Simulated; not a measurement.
# Ge7O16, r2SCAN: a self-consistent calculation at fixed positions

Program: an electronic-structure code (development build), plane waves with its own PAW datasets. The cell is a crystal's, with a point defect. It was generated, and needn't be a real material.

## Input

Lengths are in Å, energies in eV and positions fractional. Keys for the starting density, mixing and convergence are left out.

```yaml
crystal:
  lattice:
    - [4.45233451, 4.45233451, 0.0]
    - [-4.45233451, 4.45233451, 0.0]
    - [0.0, 0.0, 5.87708155]
  atoms:
    - { symbol: Ge, position: [0.0, 0.0, 0.5] }
    - { symbol: Ge, position: [0.5, 0.5, 0.0] }
    - { symbol: Ge, position: [0.5, 0.5, 0.5] }
    - { symbol: Ge, position: [0.5, 0.0, 0.25] }
    - { symbol: Ge, position: [0.5, 0.0, 0.75] }
    - { symbol: Ge, position: [0.0, 0.5, 0.25] }
    - { symbol: Ge, position: [0.0, 0.5, 0.75] }
    - { symbol: O, position: [0.319288789, 0.0, 0.0], spin: 0.5 }
    - { symbol: O, position: [0.304, 0.0, 0.5] }
    - { symbol: O, position: [0.804, 0.5, 0.0] }
    - { symbol: O, position: [0.804, 0.5, 0.5] }
    - { symbol: O, position: [0.680711211, 0.0, 0.0], spin: 0.5 }
    - { symbol: O, position: [0.696, 0.0, 0.5] }
    - { symbol: O, position: [0.196, 0.5, 0.0] }
    - { symbol: O, position: [0.196, 0.5, 0.5] }
    - { symbol: O, position: [0.5, 0.696, 0.25] }
    - { symbol: O, position: [0.5, 0.696, 0.75] }
    - { symbol: O, position: [0.0, 0.205833334, 0.262542517], spin: 0.5 }
    - { symbol: O, position: [0.0, 0.205833334, 0.737457483], spin: 0.5 }
    - { symbol: O, position: [0.5, 0.304, 0.25] }
    - { symbol: O, position: [0.5, 0.304, 0.75] }
    - { symbol: O, position: [0.0, 0.794166666, 0.262542517], spin: 0.5 }
    - { symbol: O, position: [0.0, 0.794166666, 0.737457483], spin: 0.5 }
kpoints:
  mp_grid: { grid: [3, 3, 3], shift: [0.0, 0.0, 0.5] }
magnetization:
  spin_polarized: true
scf:
  occupations: { method: fermi_dirac }
hamiltonian:
  pseudopotentials: { kind: paw }
  xc: r2scan
basis:
  ecutwfc: 500
total_charge: -1
```

## Result

- Free energy: -39199.3757 eV per cell, -1704.3207 eV per atom (its zero depends on the PAW datasets)
- Energy extrapolated to zero smearing: -39199.2718 eV per cell
- Valence electrons: 195
- k-points at the start of the run: 8
- Spin: collinear
- Total spin moment of the cell: about 2.9 μB

Electrons near each atom are the smooth valence density's integral over a sphere (radii in Å: Ge 1.40, O 0.95). The spheres may overlap, only waves up to 11 Å⁻¹ are summed, and the values aren't ionic charges. The spin moments are the program's own, from other spheres that don't overlap.

| Atom | Electrons | Spin moment, μB |
|---|---|---|
| Ge 1 | 14.18 | -0.01 |
| Ge 2 | 14.13 | 0.00 |
| Ge 3 | 14.14 | 0.00 |
| Ge 4 | 14.35 | -0.01 |
| Ge 5 | 14.35 | -0.01 |
| Ge 6 | 14.37 | -0.01 |
| Ge 7 | 14.37 | -0.01 |
| O 8 | 5.65 | 0.46 |
| O 9 | 5.83 | 0.02 |
| O 10 | 5.82 | 0.03 |
| O 11 | 5.82 | 0.11 |
| O 12 | 5.65 | 0.46 |
| O 13 | 5.83 | 0.02 |
| O 14 | 5.82 | 0.03 |
| O 15 | 5.82 | 0.11 |
| O 16 | 5.84 | 0.01 |
| O 17 | 5.84 | 0.01 |
| O 18 | 5.66 | 0.37 |
| O 19 | 5.66 | 0.37 |
| O 20 | 5.84 | 0.01 |
| O 21 | 5.84 | 0.01 |
| O 22 | 5.66 | 0.37 |
| O 23 | 5.66 | 0.37 |

Long-wave Fourier components of the smooth valence density, as its integral over the cell times exp(-iG·r), in electrons:

| h k l | d, Å | Re | Im |
|---|---|---|---|
| 0 1 0 | 6.297 | -13.6 | 0.00 |
| 1 0 0 | 6.297 | -13.2 | 0.00 |
| 0 0 1 | 5.877 | -13.9 | 0.00 |
| 1 1 0 | 4.452 | -13.4 | 0.00 |
| 1 -1 0 | 4.452 | -13.4 | 0.00 |
| 0 1 1 | 4.296 | -11.5 | 0.00 |
| 0 1 -1 | 4.296 | -11.5 | 0.00 |
| 1 0 1 | 4.296 | -13.6 | 0.00 |
| 1 0 -1 | 4.296 | -13.6 | 0.00 |
| 1 1 1 | 3.549 | -11.5 | 0.00 |
| 1 1 -1 | 3.549 | -11.5 | 0.00 |
| 1 -1 1 | 3.549 | -11.5 | 0.00 |
| 1 -1 -1 | 3.549 | -11.5 | 0.00 |
| 0 2 0 | 3.148 | 74.2 | 0.00 |

This state isn't known to be the ground state.
